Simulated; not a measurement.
# Hg2Pd4, PBE with spin-orbit coupling: a self-consistent calculation at fixed positions

Program: an electronic-structure code (development build), plane waves with its own PAW datasets. The cell is a known structure type with other elements put in, at an estimated volume. It was generated, and needn't be a real material.

## Input

Lengths are in Å, energies in eV and positions fractional. Keys for the starting density, mixing and convergence are left out.

```yaml
crystal:
  lattice:
    - [1.95366118, 2.86838362, 0.0]
    - [1.95366118, -2.86838362, 0.0]
    - [0.0, 0.0, -10.51613984]
  atoms:
    - { symbol: Hg, position: [0.333, 0.667, 0.0] }
    - { symbol: Hg, position: [0.667, 0.333, 0.5] }
    - { symbol: Pd, position: [0.061, 0.939, 0.866], spin: 1, spin_axis: [0.0, 0.0, -1.0] }
    - { symbol: Pd, position: [0.939, 0.061, 0.366], spin: 1, spin_axis: [0.0, 0.0, -1.0] }
    - { symbol: Pd, position: [0.395, 0.605, 0.634], spin: 1, spin_axis: [0.0, 0.0, -1.0] }
    - { symbol: Pd, position: [0.605, 0.395, 0.134], spin: 1, spin_axis: [0.0, 0.0, -1.0] }
kpoints:
  mp_grid: { grid: [6, 6, 2], shift: [0.5, 0.5, 0.0] }
magnetization:
  noncollinear: true
  spin_orbit: true
scf:
  occupations: { method: fermi_dirac, width: 0.0628 }
hamiltonian:
  pseudopotentials: { kind: paw_fr }
  xc: pbe
basis:
  ecutwfc: 420
```

## Result

- Free energy: -55596.2560 eV per cell, -9266.0427 eV per atom (its zero depends on the PAW datasets)
- Energy extrapolated to zero smearing: -55596.2351 eV per cell
- Valence electrons: 112
- k-points at the start of the run: 24
- Spin: spinor wavefunctions, with every site's spin moment under 0.01 μB

Electrons near each atom are the smooth valence density's integral over a sphere (radii in Å: Hg 1.40, Pd 1.40). The spheres may overlap, only waves up to 11 Å⁻¹ are summed, and the values aren't ionic charges.

| Atom | Electrons |
|---|---|
| Hg 1 | 19.64 |
| Hg 2 | 19.64 |
| Pd 3 | 17.64 |
| Pd 4 | 17.64 |
| Pd 5 | 17.65 |
| Pd 6 | 17.65 |

Long-wave Fourier components of the smooth valence density, as its integral over the cell times exp(-iG·r), in electrons:

| h k l | d, Å | Re | Im |
|---|---|---|---|
| 0 0 2 | 5.258 | 26.8 | -0.01 |
| 0 1 0 | 3.229 | -9.82 | 0.00 |
| 1 0 0 | 3.229 | -9.82 | 0.00 |
| 0 1 1 | 3.087 | -17.5 | 18.3 |
| 0 1 -1 | 3.087 | 17.5 | 18.3 |
| 1 0 1 | 3.087 | 17.5 | -18.3 |
| 1 0 -1 | 3.087 | -17.5 | -18.3 |
| 1 -1 0 | 2.868 | 9.72 | 0.00 |
| 1 -1 1 | 2.767 | -4.40 | -4.16 |
| 1 -1 -1 | 2.767 | 4.40 | -4.16 |
| 0 1 2 | 2.752 | -11.8 | 37.0 |
| 0 1 -2 | 2.752 | -11.8 | -37.0 |
| 1 0 2 | 2.752 | -11.8 | 37.0 |
| 1 0 -2 | 2.752 | -11.8 | -37.0 |

This state isn't known to be the ground state.
